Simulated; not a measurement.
# Ba2Co2P2F2, LDA with spin-orbit coupling: a self-consistent calculation at fixed positions

Program: an electronic-structure code (development build), plane waves with its own PAW datasets. The cell is a known structure type with other elements put in, at an estimated volume. It was generated, and needn't be a real material.

## Input

Lengths are in Å, energies in eV and positions fractional. Keys for the starting density, mixing and convergence are left out.

```yaml
crystal:
  lattice:
    - [4.085963, 0.0, 0.0]
    - [0.0, 4.085963, 0.0]
    - [0.0, 0.0, 9.291812]
  atoms:
    - { symbol: Ba, position: [0.25, 0.25, 0.33343] }
    - { symbol: Ba, position: [0.75, 0.75, 0.66657] }
    - { symbol: Co, position: [0.25, 0.75, 0.0], spin: 3, spin_axis: [0.0, 0.0, 1.0] }
    - { symbol: Co, position: [0.75, 0.25, 0.0], spin: 3, spin_axis: [0.0, 0.0, 1.0] }
    - { symbol: P, position: [0.75, 0.75, 0.1444] }
    - { symbol: P, position: [0.25, 0.25, 0.8556] }
    - { symbol: F, position: [0.25, 0.75, 0.5] }
    - { symbol: F, position: [0.75, 0.25, 0.5] }
kpoints:
  mp_grid: { grid: [5, 5, 2], shift: [0.5, 0.5, 0.5] }
magnetization:
  noncollinear: true
  spin_orbit: true
scf:
  occupations: { method: methfessel_paxton, width: 0.0231 }
hamiltonian:
  pseudopotentials: { kind: paw_fr }
  xc: lda
basis:
  ecutwfc: 420
```

## Result

- Free energy: -24742.5745 eV per cell, -3092.8218 eV per atom (its zero depends on the PAW datasets)
- Energy extrapolated to zero smearing: -24742.5743 eV per cell
- Valence electrons: 78
- k-points at the start of the run: 6
- Spin: spinor wavefunctions
- Total spin moment of the cell: about (0.0, 0.0, 1.2) μB

Electrons near each atom are the smooth valence density's integral over a sphere (radii in Å: Ba 1.40, Co 1.39, P 1.39, F 0.96). The spheres may overlap, only waves up to 11 Å⁻¹ are summed, and the values aren't ionic charges. The spin moments are the program's own, under a smooth weight round each atom that overlaps its neighbours', so an atom can show some of a neighbour's spin and they needn't add up to the total.

| Atom | Electrons | Spin moment (x, y, z), μB |
|---|---|---|
| Ba 1 | 7.42 | 0.00, 0.00, 0.00 |
| Ba 2 | 7.42 | 0.00, 0.00, 0.00 |
| Co 3 | 16.50 | 0.00, 0.00, 0.56 |
| Co 4 | 16.50 | 0.00, 0.00, 0.56 |
| P 5 | 4.46 | 0.00, 0.00, 0.01 |
| P 6 | 4.46 | 0.00, 0.00, 0.01 |
| F 7 | 6.70 | 0.00, 0.00, 0.00 |
| F 8 | 6.70 | 0.00, 0.00, 0.00 |

Long-wave Fourier components of the smooth valence density, as its integral over the cell times exp(-iG·r), in electrons:

| h k l | d, Å | Re | Im |
|---|---|---|---|
| 0 0 1 | 9.292 | 16.0 | 0.00 |
| 0 0 2 | 4.646 | 34.7 | 0.00 |
| 0 1 1 | 3.740 | -4.26 | 0.00 |
| 0 1 -1 | 3.740 | 4.26 | 0.00 |
| 1 0 1 | 3.740 | -4.26 | 0.00 |
| 1 0 -1 | 3.740 | 4.26 | 0.00 |
| 0 0 3 | 3.097 | 18.0 | 0.00 |
| 0 1 2 | 3.068 | 9.77 | 0.00 |
| 0 1 -2 | 3.068 | -9.77 | 0.00 |
| 1 0 2 | 3.068 | 9.77 | 0.00 |
| 1 0 -2 | 3.068 | -9.77 | 0.00 |
| 1 1 0 | 2.889 | 25.8 | 0.00 |
| 1 -1 0 | 2.889 | -25.8 | 0.00 |
| 1 1 1 | 2.759 | 14.7 | 0.00 |

This state isn't known to be the ground state.
